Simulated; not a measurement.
# O6NiSr2Mo, PBE +U: a self-consistent calculation at fixed positions

Program: an electronic-structure code (development build), plane waves with its own PAW datasets. The cell is a slab in vacuum. It was generated, and needn't be a real material.

## Input

Lengths are in Å, energies in eV and positions fractional. Keys for the starting density, mixing and convergence are left out.

```yaml
crystal:
  lattice:
    - [5.630305, 0.0, 0.0]
    - [-2.834123, 4.814962, 0.0]
    - [0.0, 0.0, 20.47801387]
  atoms:
    - { symbol: O, position: [0.101849, 0.520741, 0.53271242] }
    - { symbol: O, position: [0.045117, 0.92084, 0.52055301] }
    - { symbol: O, position: [0.714894, 0.812955, 0.42708103] }
    - { symbol: O, position: [0.711582, 0.314191, 0.42253889] }
    - { symbol: O, position: [0.214444, 0.311089, 0.41507932] }
    - { symbol: O, position: [0.585388, 0.921571, 0.53549066] }
    - { symbol: Ni, position: [0.243856, 0.81527, 0.58492068], spin: 2.0 }
    - { symbol: Sr, position: [0.49513, 0.433591, 0.52820728] }
    - { symbol: Sr, position: [0.229686, 0.780895, 0.41894588] }
    - { symbol: Mo, position: [0.869118, 0.165217, 0.47416211], spin: 2.0 }
kpoints:
  mp_grid: { grid: [4, 4, 1], shift: [0.5, 0.0, 0.0] }
magnetization:
  spin_polarized: true
scf:
  occupations: { method: fermi_dirac, width: 0.0355 }
hamiltonian:
  pseudopotentials: { kind: paw }
  xc: pbe
  hubbard:
    sites: [{ species: Ni, l: d, u_eff: 4.77 }]
    projectors: all-electron-ortho-atomic
efield:
  axis: 3
  dipole_correction: true
basis:
  ecutwfc: 420
```

## Result

- Free energy: -21288.6832 eV per cell, -2128.8683 eV per atom (its zero depends on the PAW datasets)
- Energy extrapolated to zero smearing: -21288.6832 eV per cell
- Valence electrons: 88
- k-points at the start of the run: 8
- Spin: collinear
- Total spin moment of the cell: about 2.0 μB

Electrons near each atom are the smooth valence density's integral over a sphere (radii in Å: O 0.95, Ni 1.38, Sr 1.40, Mo 1.40). The spheres may overlap, only waves up to 11 Å⁻¹ are summed, and the values aren't ionic charges. The spin moments are the program's own, from other spheres that don't overlap.

| Atom | Electrons | Spin moment, μB |
|---|---|---|
| O 1 | 5.71 | 0.07 |
| O 2 | 5.58 | 0.10 |
| O 3 | 5.57 | 0.02 |
| O 4 | 5.64 | 0.02 |
| O 5 | 5.53 | 0.01 |
| O 6 | 5.68 | 0.05 |
| Ni 7 | 17.77 | 1.37 |
| Sr 8 | 8.07 | 0.00 |
| Sr 9 | 8.01 | 0.00 |
| Mo 10 | 13.24 | 0.02 |

Eigenvalues of the Hubbard occupation matrices (spin up; spin down):

- Ni 7 3d: 0.98 0.99 0.99 1.00 1.00; 0.19 0.28 0.99 0.99 0.99

Long-wave Fourier components of the smooth valence density, as its integral over the cell times exp(-iG·r), in electrons:

| h k l | d, Å | Re | Im |
|---|---|---|---|
| 0 0 1 | 20.478 | -80.6 | -1.43 |
| 0 0 2 | 10.239 | 60.5 | 1.95 |
| 0 0 3 | 6.826 | -33.9 | -1.04 |
| 0 0 4 | 5.120 | 8.06 | -1.19 |
| 1 -1 0 | 4.869 | -16.2 | 5.13 |
| 1 0 0 | 4.852 | 5.48 | -11.8 |
| 0 1 0 | 4.815 | 8.78 | 10.1 |
| 1 -1 1 | 4.737 | 18.8 | -11.5 |
| 1 -1 -1 | 4.737 | 9.05 | 0.26 |
| 1 0 1 | 4.721 | 2.99 | 7.92 |
| 1 0 -1 | 4.721 | -13.7 | 10.5 |
| 0 1 1 | 4.687 | -16.8 | -5.75 |
| 0 1 -1 | 4.687 | 0.81 | -10.5 |
| 1 -1 2 | 4.397 | -16.1 | 16.7 |

This state isn't known to be the ground state.
